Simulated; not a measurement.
# SrSn2Ag2, r2SCAN: a self-consistent calculation at fixed positions

Program: an electronic-structure code (development build), plane waves with its own PAW datasets. The cell is strained, with displaced atoms. It was generated, and needn't be a real material.

## Input

Lengths are in Å, energies in eV and positions fractional. Keys for the starting density, mixing and convergence are left out.

```yaml
crystal:
  lattice:
    - [0.002726, 4.622763, -0.027193]
    - [4.601354, 0.002726, 0.022228]
    - [2.274124, 2.346896, -5.829276]
  atoms:
    - { symbol: Sr, position: [0.004517, 0.990595, 0.997976] }
    - { symbol: Sn, position: [0.381728, 0.404503, 0.231672] }
    - { symbol: Sn, position: [0.612694, 0.62597, 0.753289] }
    - { symbol: Ag, position: [0.739316, 0.253144, 0.4914] }
    - { symbol: Ag, position: [0.230879, 0.744449, 0.50316] }
kpoints:
  mp_grid: { grid: [4, 4, 3], shift: [0.0, 0.5, 0.5] }
magnetization:
  spin_polarized: false
scf:
  occupations: { method: fermi_dirac }
  lower_state_search: "off"
hamiltonian:
  pseudopotentials: { kind: paw }
  xc: r2scan
basis:
  ecutwfc: 500
```

## Result

- Free energy: -30842.1344 eV per cell, -6168.4269 eV per atom (its zero depends on the PAW datasets)
- Energy extrapolated to zero smearing: -30842.1063 eV per cell
- Valence electrons: 76
- k-points at the start of the run: 24
- Spin: not polarised

Electrons near each atom are the smooth valence density's integral over a sphere (radii in Å: Sr 1.40, Sn 1.40, Ag 1.40). The spheres may overlap, only waves up to 11 Å⁻¹ are summed, and the values aren't ionic charges.

| Atom | Electrons |
|---|---|
| Sr 1 | 8.00 |
| Sn 2 | 12.38 |
| Sn 3 | 12.39 |
| Ag 4 | 18.14 |
| Ag 5 | 18.15 |

Long-wave Fourier components of the smooth valence density, as its integral over the cell times exp(-iG·r), in electrons:

| h k l | d, Å | Re | Im |
|---|---|---|---|
| 0 0 1 | 5.826 | -24.4 | -0.40 |
| 1 0 1 | 4.314 | -8.17 | -1.04 |
| 0 1 0 | 4.294 | -10.4 | 1.91 |
| 1 0 0 | 4.280 | -8.40 | -0.39 |
| 0 1 1 | 4.266 | -8.35 | 1.16 |
| 1 1 1 | 3.263 | -4.19 | -3.50 |
| 1 -1 0 | 3.259 | -4.34 | -0.77 |
| 1 0 2 | 2.991 | 13.9 | 1.01 |
| 0 1 -1 | 2.982 | 15.6 | -1.16 |
| 1 0 -1 | 2.957 | 12.7 | -0.60 |
| 0 1 2 | 2.954 | 16.5 | 0.42 |
| 0 0 2 | 2.913 | 13.3 | -0.54 |
| 1 -1 1 | 2.863 | 30.1 | 2.44 |
| 1 1 2 | 2.849 | 28.2 | 3.53 |

This state isn't known to be the ground state.
